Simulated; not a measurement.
# F6PtMn, PBE +U: a self-consistent calculation at fixed positions

Program: an electronic-structure code (development build), plane waves with its own PAW datasets. The cell is strained, with displaced atoms. It was generated, and needn't be a real material.

## Input

Lengths are in Å, energies in eV and positions fractional. Keys for the starting density, mixing and convergence are left out.

```yaml
crystal:
  lattice:
    - [4.968312, -0.071615, -0.044248]
    - [-2.546176, 4.305333, -0.0269]
    - [0.000112, -2.8991, 4.873876]
  atoms:
    - { symbol: F, position: [0.247146, 0.885871, 0.772221] }
    - { symbol: F, position: [0.856943, 0.110177, 0.763035] }
    - { symbol: F, position: [0.658142, 0.527965, 0.755279] }
    - { symbol: F, position: [0.769531, 0.107416, 0.247182] }
    - { symbol: F, position: [0.115774, 0.886312, 0.232627] }
    - { symbol: F, position: [0.377313, 0.514499, 0.264809] }
    - { symbol: Pt, position: [0.986631, 0.008232, 0.008059] }
    - { symbol: Mn, position: [0.485521, 0.988594, 0.489797] }
kpoints:
  mp_grid: { grid: [5, 5, 4], shift: [0.5, 0.0, 0.5] }
magnetization:
  spin_polarized: true
scf:
  occupations: { method: fermi_dirac, width: 0.0543 }
hamiltonian:
  pseudopotentials: { kind: paw }
  xc: pbe
  hubbard:
    projectors: all-electron-ortho-atomic
    sites:
      - { species: Mn, l: d, u_eff: 3.62 }
      - { species: F, l: p, u_eff: 0.0 }
    v: [{ species: [Mn, F], l: [d, p], v: 0.67, r_cut: 2.251 }]
basis:
  ecutwfc: 420
```

## Result

- Free energy: -21267.6896 eV per cell, -2658.4612 eV per atom (its zero depends on the PAW datasets)
- Energy extrapolated to zero smearing: -21267.6896 eV per cell
- Valence electrons: 75
- k-points at the start of the run: 50
- Spin: collinear
- Total spin moment of the cell: about 5.0 μB

Electrons near each atom are the smooth valence density's integral over a sphere (radii in Å: F 0.96, Pt 1.40, Mn 1.40). The spheres may overlap, only waves up to 11 Å⁻¹ are summed, and the values aren't ionic charges. The spin moments are the program's own, from other spheres that don't overlap.

| Atom | Electrons | Spin moment, μB |
|---|---|---|
| F 1 | 6.73 | 0.03 |
| F 2 | 6.78 | 0.03 |
| F 3 | 6.82 | 0.02 |
| F 4 | 6.86 | 0.03 |
| F 5 | 6.79 | 0.03 |
| F 6 | 6.78 | 0.04 |
| Pt 7 | 18.18 | 0.09 |
| Mn 8 | 14.55 | 3.88 |

Long-wave Fourier components of the smooth valence density, as its integral over the cell times exp(-iG·r), in electrons:

| h k l | d, Å | Re | Im |
|---|---|---|---|
| 0 0 1 | 4.840 | 3.58 | -1.49 |
| 1 -1 0 | 4.170 | 2.90 | 2.32 |
| 0 1 -1 | 4.120 | 3.74 | 0.51 |
| 1 0 0 | 4.040 | 2.75 | 1.52 |
| 1 -1 1 | 3.723 | 29.6 | -0.66 |
| 1 0 -1 | 3.704 | 30.6 | 2.06 |
| 0 1 0 | 3.643 | 29.8 | 2.06 |
| 0 1 -2 | 2.796 | 14.2 | -0.98 |
| 1 -1 -1 | 2.792 | 13.1 | 1.46 |
| 1 0 1 | 2.721 | 15.1 | 1.35 |
| 1 -2 1 | 2.500 | 4.57 | -0.21 |
| 2 -1 0 | 2.483 | 4.35 | 2.75 |
| 1 1 -1 | 2.438 | 5.46 | 3.00 |
| 1 0 -2 | 2.426 | -2.24 | 1.55 |

This state isn't known to be the ground state.
